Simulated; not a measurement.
# Cs4H4, PBE: a self-consistent calculation at fixed positions

Program: an electronic-structure code (development build), plane waves with its own PAW datasets. The cell is strained, with displaced atoms. It was generated, and needn't be a real material.

## Input

Lengths are in Å, energies in eV and positions fractional. Keys for the starting density, mixing and convergence are left out.

```yaml
crystal:
  lattice:
    - [-6.468007, -0.147494, -0.020451]
    - [0.020451, 0.107997, 6.45009]
    - [3.371272, 6.405547, -3.106822]
  atoms:
    - { symbol: Cs, position: [0.971478, 0.949453, 0.010415] }
    - { symbol: Cs, position: [0.521656, 0.519041, 0.022679] }
    - { symbol: Cs, position: [0.757389, 0.192864, 0.494464] }
    - { symbol: Cs, position: [0.249458, 0.807656, 0.518615] }
    - { symbol: H, position: [0.71818, 0.755559, 0.472733] }
    - { symbol: H, position: [0.252357, 0.250251, 0.472581] }
    - { symbol: H, position: [0.958058, 0.469992, 0.961808] }
    - { symbol: H, position: [0.55047, 0.016777, 0.007711] }
kpoints:
  mp_grid: { grid: [3, 3, 3], shift: [0.0, 0.5, 0.0] }
magnetization:
  spin_polarized: false
scf:
  occupations: { method: fermi_dirac }
  lower_state_search: "off"
hamiltonian:
  pseudopotentials: { kind: paw }
  xc: pbe
basis:
  ecutwfc: 420
```

## Result

- Free energy: -22747.3930 eV per cell, -2843.4241 eV per atom (its zero depends on the PAW datasets)
- Energy extrapolated to zero smearing: -22747.3930 eV per cell
- Valence electrons: 40
- k-points at the start of the run: 14
- Spin: not polarised

Electrons near each atom are the smooth valence density's integral over a sphere (radii in Å: Cs 1.40, H 0.66). The spheres may overlap, only waves up to 11 Å⁻¹ are summed, and the values aren't ionic charges.

| Atom | Electrons |
|---|---|
| Cs 1 | 6.69 |
| Cs 2 | 6.69 |
| Cs 3 | 6.69 |
| Cs 4 | 6.68 |
| H 5 | 0.60 |
| H 6 | 0.59 |
| H 7 | 0.59 |
| H 8 | 0.60 |

Long-wave Fourier components of the smooth valence density, as its integral over the cell times exp(-iG·r), in electrons:

| h k l | d, Å | Re | Im |
|---|---|---|---|
| 0 0 1 | 6.378 | -0.03 | -1.03 |
| 1 0 -1 | 5.874 | -1.17 | 1.79 |
| 0 1 0 | 5.833 | 4.27 | 2.38 |
| 0 1 -1 | 5.678 | -4.01 | 2.10 |
| 1 0 0 | 5.662 | 0.05 | 2.62 |
| 1 -1 0 | 4.576 | 0.74 | -0.24 |
| 1 1 -1 | 4.553 | -0.41 | 2.01 |
| 1 -1 -1 | 3.821 | 12.6 | 0.84 |
| 1 1 -2 | 3.721 | 12.2 | 3.97 |
| 1 1 0 | 3.691 | 12.0 | 0.58 |
| 1 0 -2 | 3.629 | 1.12 | 0.80 |
| 1 -1 1 | 3.623 | 12.2 | -2.55 |
| 0 1 1 | 3.606 | -3.43 | 1.69 |
| 0 1 -2 | 3.496 | 1.38 | 1.46 |

This state isn't known to be the ground state.
